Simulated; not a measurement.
# Pt5In2, r2SCAN: a self-consistent calculation at fixed positions

Program: an electronic-structure code (development build), plane waves with its own PAW datasets. The cell is a crystal's, with a point defect. It was generated, and needn't be a real material.

## Input

Lengths are in Å, energies in eV and positions fractional. Keys for the starting density, mixing and convergence are left out.

```yaml
crystal:
  lattice:
    - [8.381059, -0.086068, 0.067997]
    - [-0.043034, 4.052332, 0.060016]
    - [0.033998, 0.060016, 3.848037]
  atoms:
    - { symbol: Pt, position: [0.254253, 0.475879, 0.007746] }
    - { symbol: Pt, position: [0.751591, 0.516896, 0.956827] }
    - { symbol: Pt, position: [0.979459, 0.489979, 0.479578] }
    - { symbol: Pt, position: [0.259184, 0.982591, 0.498585] }
    - { symbol: Pt, position: [0.741847, 0.987373, 0.489919] }
    - { symbol: In, position: [0.008418, 0.980011, 0.039352] }
    - { symbol: In, position: [0.512401, 0.99969, 0.03989] }
kpoints:
  mp_grid: { grid: [2, 5, 5], shift: [0.5, 0.5, 0.0] }
magnetization:
  spin_polarized: false
scf:
  occupations: { method: fermi_dirac }
  lower_state_search: "off"
hamiltonian:
  pseudopotentials: { kind: paw }
  xc: r2scan
basis:
  ecutwfc: 500
```

## Result

- Free energy: -73909.0089 eV per cell, -10558.4298 eV per atom (its zero depends on the PAW datasets)
- Energy extrapolated to zero smearing: -73908.9485 eV per cell
- Valence electrons: 116
- k-points at the start of the run: 25
- Spin: not polarised

Electrons near each atom are the smooth valence density's integral over a sphere (radii in Å: Pt 1.40, In 1.40). The spheres may overlap, only waves up to 11 Å⁻¹ are summed, and the values aren't ionic charges.

| Atom | Electrons |
|---|---|
| Pt 1 | 16.93 |
| Pt 2 | 17.05 |
| Pt 3 | 17.09 |
| Pt 4 | 16.97 |
| Pt 5 | 17.08 |
| In 6 | 11.61 |
| In 7 | 11.49 |

Long-wave Fourier components of the smooth valence density, as its integral over the cell times exp(-iG·r), in electrons:

| h k l | d, Å | Re | Im |
|---|---|---|---|
| 1 0 0 | 8.379 | 14.5 | 2.45 |
| 2 0 0 | 4.189 | -22.7 | 2.19 |
| 0 1 0 | 4.050 | 5.13 | 2.27 |
| 0 0 1 | 3.846 | 3.97 | -4.28 |
| 1 -1 0 | 3.677 | -11.1 | -1.68 |
| 1 1 0 | 3.616 | -16.4 | -1.21 |
| 1 0 1 | 3.519 | -14.0 | -3.27 |
| 1 0 -1 | 3.473 | -7.89 | -0.30 |
| 2 -1 0 | 2.943 | 3.98 | -4.08 |
| 2 1 0 | 2.881 | 4.45 | -6.41 |
| 2 0 1 | 2.858 | 3.90 | -10.2 |
| 0 1 1 | 2.833 | -16.6 | -6.13 |
| 2 0 -1 | 2.809 | 4.22 | 2.47 |
| 3 0 0 | 2.793 | 13.3 | 4.31 |

This state isn't known to be the ground state.
